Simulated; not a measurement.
# TbMo3B2, a composed functional: a self-consistent calculation at fixed positions

Program: an electronic-structure code (development build), plane waves with its own PAW datasets. The cell is a known structure type with other elements put in, at an estimated volume. It was generated, and needn't be a real material.

## Input

Lengths are in Å, energies in eV and positions fractional. Keys for the starting density, mixing and convergence are left out.

```yaml
crystal:
  lattice:
    - [5.720446, 0.0, 0.0]
    - [-2.860223, 4.954052, 0.0]
    - [0.0, 0.0, 3.133492]
  atoms:
    - { symbol: Tb, position: [0.0, 0.0, 0.0] }
    - { symbol: Mo, position: [0.5, 0.0, 0.5] }
    - { symbol: Mo, position: [0.5, 0.5, 0.5] }
    - { symbol: Mo, position: [0.0, 0.5, 0.5] }
    - { symbol: B, position: [0.3333, 0.6667, 0.0] }
    - { symbol: B, position: [0.6666, 0.3333, 0.0] }
kpoints:
  mp_grid: { grid: [4, 4, 6], shift: [0.0, 0.0, 0.5] }
magnetization:
  spin_polarized: false
scf:
  occupations: { method: fermi_dirac, width: 0.0949 }
  lower_state_search: standard
hamiltonian:
  pseudopotentials: { kind: paw }
  xc: { exchange: r2scan, correlation: pbe }
basis:
  ecutwfc: 500
```

## Result

- Free energy: -25164.4791 eV per cell, -4194.0798 eV per atom (its zero depends on the PAW datasets)
- Energy extrapolated to zero smearing: -25164.3641 eV per cell
- Valence electrons: 67
- k-points at the start of the run: 48 (the crystal's symmetry wasn't imposed)
- Spin: not polarised

Electrons near each atom are the smooth valence density's integral over a sphere (radii in Å: Tb 1.40, Mo 1.40, B 1.15). The spheres may overlap, only waves up to 11 Å⁻¹ are summed, and the values aren't ionic charges.

| Atom | Electrons |
|---|---|
| Tb 1 | 16.85 |
| Mo 2 | 12.81 |
| Mo 3 | 12.81 |
| Mo 4 | 12.81 |
| B 5 | 3.12 |
| B 6 | 3.12 |

Long-wave Fourier components of the smooth valence density, as its integral over the cell times exp(-iG·r), in electrons:

| h k l | d, Å | Re | Im |
|---|---|---|---|
| 0 1 0 | 4.954 | 2.02 | 0.00 |
| 1 0 0 | 4.954 | 2.02 | 0.00 |
| 1 -1 0 | 4.954 | 2.02 | 0.00 |
| 0 0 1 | 3.134 | -9.34 | 0.00 |
| 1 1 0 | 2.860 | 6.48 | 0.00 |
| 1 -2 0 | 2.860 | 6.48 | 0.00 |
| 2 -1 0 | 2.860 | 6.48 | 0.00 |
| 0 1 1 | 2.648 | 15.9 | 0.00 |
| 0 1 -1 | 2.648 | 15.9 | 0.00 |
| 1 0 1 | 2.648 | 15.9 | 0.00 |
| 1 0 -1 | 2.648 | 15.9 | 0.00 |
| 1 -1 1 | 2.648 | 15.9 | 0.00 |
| 1 -1 -1 | 2.648 | 15.9 | 0.00 |
| 0 2 0 | 2.477 | 26.9 | 0.00 |

This state isn't known to be the ground state.
